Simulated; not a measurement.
# RbHgSi3O6, a composed functional: a self-consistent calculation at fixed positions

Program: an electronic-structure code (development build), plane waves with its own PAW datasets. The cell is a known structure type with other elements put in, at an estimated volume. It was generated, and needn't be a real material.

## Input

Lengths are in Å, energies in eV and positions fractional. Keys for the starting density, mixing and convergence are left out.

```yaml
crystal:
  lattice:
    - [5.675739, 0.0, 0.0]
    - [0.0, 5.675739, 0.0]
    - [0.0, 0.0, 5.675739]
  atoms:
    - { symbol: Rb, position: [0.0, 0.0, 0.0] }
    - { symbol: Hg, position: [0.5, 0.5, 0.5] }
    - { symbol: Si, position: [0.0, 0.5, 0.5] }
    - { symbol: Si, position: [0.5, 0.0, 0.5] }
    - { symbol: Si, position: [0.5, 0.5, 0.0] }
    - { symbol: O, position: [0.0, 0.24, 0.5] }
    - { symbol: O, position: [0.0, 0.76, 0.5] }
    - { symbol: O, position: [0.5, 0.0, 0.24] }
    - { symbol: O, position: [0.5, 0.0, 0.76] }
    - { symbol: O, position: [0.24, 0.5, 0.0] }
    - { symbol: O, position: [0.76, 0.5, 0.0] }
kpoints:
  mp_grid: { grid: [3, 3, 3], shift: [0.5, 0.5, 0.5] }
magnetization:
  spin_polarized: false
scf:
  occupations: { method: fermi_dirac }
  lower_state_search: "off"
hamiltonian:
  pseudopotentials: { kind: paw }
  xc: { exchange: r2scan, correlation: pbesol }
basis:
  ecutwfc: 500
```

## Result

- Free energy: -22467.8377 eV per cell, -2042.5307 eV per atom (its zero depends on the PAW datasets)
- Energy extrapolated to zero smearing: -22467.7948 eV per cell
- Valence electrons: 77
- k-points at the start of the run: 4
- Spin: not polarised

Electrons near each atom are the smooth valence density's integral over a sphere (radii in Å: Rb 1.40, Hg 1.40, Si 1.40, O 0.95). The spheres may overlap, only waves up to 11 Å⁻¹ are summed, and the values aren't ionic charges.

| Atom | Electrons |
|---|---|
| Rb 1 | 7.46 |
| Hg 2 | 18.64 |
| Si 3 | 6.42 |
| Si 4 | 6.42 |
| Si 5 | 6.42 |
| O 6 | 5.83 |
| O 7 | 5.83 |
| O 8 | 5.83 |
| O 9 | 5.83 |
| O 10 | 5.83 |
| O 11 | 5.83 |

Long-wave Fourier components of the smooth valence density, as its integral over the cell times exp(-iG·r), in electrons:

| h k l | d, Å | Re | Im |
|---|---|---|---|
| 0 0 1 | 5.676 | -12.1 | 0.00 |
| 0 1 0 | 5.676 | -12.1 | 0.00 |
| 1 0 0 | 5.676 | -12.1 | 0.00 |
| 0 1 1 | 4.013 | 8.66 | 0.00 |
| 0 1 -1 | 4.013 | 8.66 | 0.00 |
| 1 0 1 | 4.013 | 8.66 | 0.00 |
| 1 0 -1 | 4.013 | 8.66 | 0.00 |
| 1 1 0 | 4.013 | 8.66 | 0.00 |
| 1 -1 0 | 4.013 | 8.66 | 0.00 |
| 1 1 1 | 3.277 | -7.12 | 0.00 |
| 1 1 -1 | 3.277 | -7.12 | 0.00 |
| 1 -1 1 | 3.277 | -7.12 | 0.00 |
| 1 -1 -1 | 3.277 | -7.12 | 0.00 |
| 0 0 2 | 2.838 | 26.7 | 0.00 |

This state isn't known to be the ground state.
